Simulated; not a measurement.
# YCd2, a composed functional: a self-consistent calculation at fixed positions

Program: an electronic-structure code (development build), plane waves with its own PAW datasets. The cell is a known structure type with other elements put in, at an estimated volume. It was generated, and needn't be a real material.

## Input

Lengths are in Å, energies in eV and positions fractional. Keys for the starting density, mixing and convergence are left out.

```yaml
crystal:
  lattice:
    - [2.473628, 4.284445, 0.0]
    - [-2.473628, 4.284445, 0.0]
    - [0.0, 0.0, 3.460037]
  atoms:
    - { symbol: "Y", position: [0.0, 0.0, 0.0] }
    - { symbol: Cd, position: [0.3333, 0.3334, 0.42] }
    - { symbol: Cd, position: [0.6667, 0.6666, 0.58] }
kpoints:
  mp_grid: { grid: [4, 4, 5], shift: [0.0, 0.0, 0.5] }
magnetization:
  spin_polarized: false
scf:
  occupations: { method: fermi_dirac }
  lower_state_search: "off"
hamiltonian:
  pseudopotentials: { kind: paw }
  xc:
    exchange: { pbe: { weight: 1.0, kappa: 1.239, mu: 0.1597 } }
    correlation: pbe
basis:
  ecutwfc: 420
```

## Result

- Free energy: -20232.6034 eV per cell, -6744.2011 eV per atom (its zero depends on the PAW datasets)
- Energy extrapolated to zero smearing: -20232.5664 eV per cell
- Valence electrons: 51
- k-points at the start of the run: 27
- Spin: not polarised

Electrons near each atom are the smooth valence density's integral over a sphere (radii in Å: Y 1.40, Cd 1.40). The spheres may overlap, only waves up to 11 Å⁻¹ are summed, and the values aren't ionic charges.

| Atom | Electrons |
|---|---|
| Y 1 | 8.82 |
| Cd 2 | 18.81 |
| Cd 3 | 18.81 |

Long-wave Fourier components of the smooth valence density, as the integral over the cell of the density times exp(-iG·r), in electrons:

| h k l | d, Å | Re | Im |
|---|---|---|---|
| 0 1 0 | 4.284 | -8.97 | 0.00 |
| 1 1 0 | 4.284 | -8.96 | 0.00 |
| 1 0 0 | 4.284 | -8.96 | 0.00 |
| 0 0 1 | 3.460 | -19.8 | 0.00 |
| 0 1 1 | 2.692 | 5.03 | 0.00 |
| 0 1 -1 | 2.692 | 25.7 | 0.00 |
| 1 0 1 | 2.692 | 5.02 | 0.00 |
| 1 0 -1 | 2.692 | 25.7 | 0.00 |
| 1 1 1 | 2.692 | 25.7 | 0.00 |
| 1 1 -1 | 2.692 | 5.02 | 0.00 |
| 1 2 0 | 2.474 | 27.1 | 0.00 |
| 1 -1 0 | 2.474 | 27.1 | 0.00 |
| 2 1 0 | 2.474 | 27.1 | 0.00 |
| 0 2 0 | 2.142 | -6.63 | 0.00 |

This state isn't known to be the ground state.
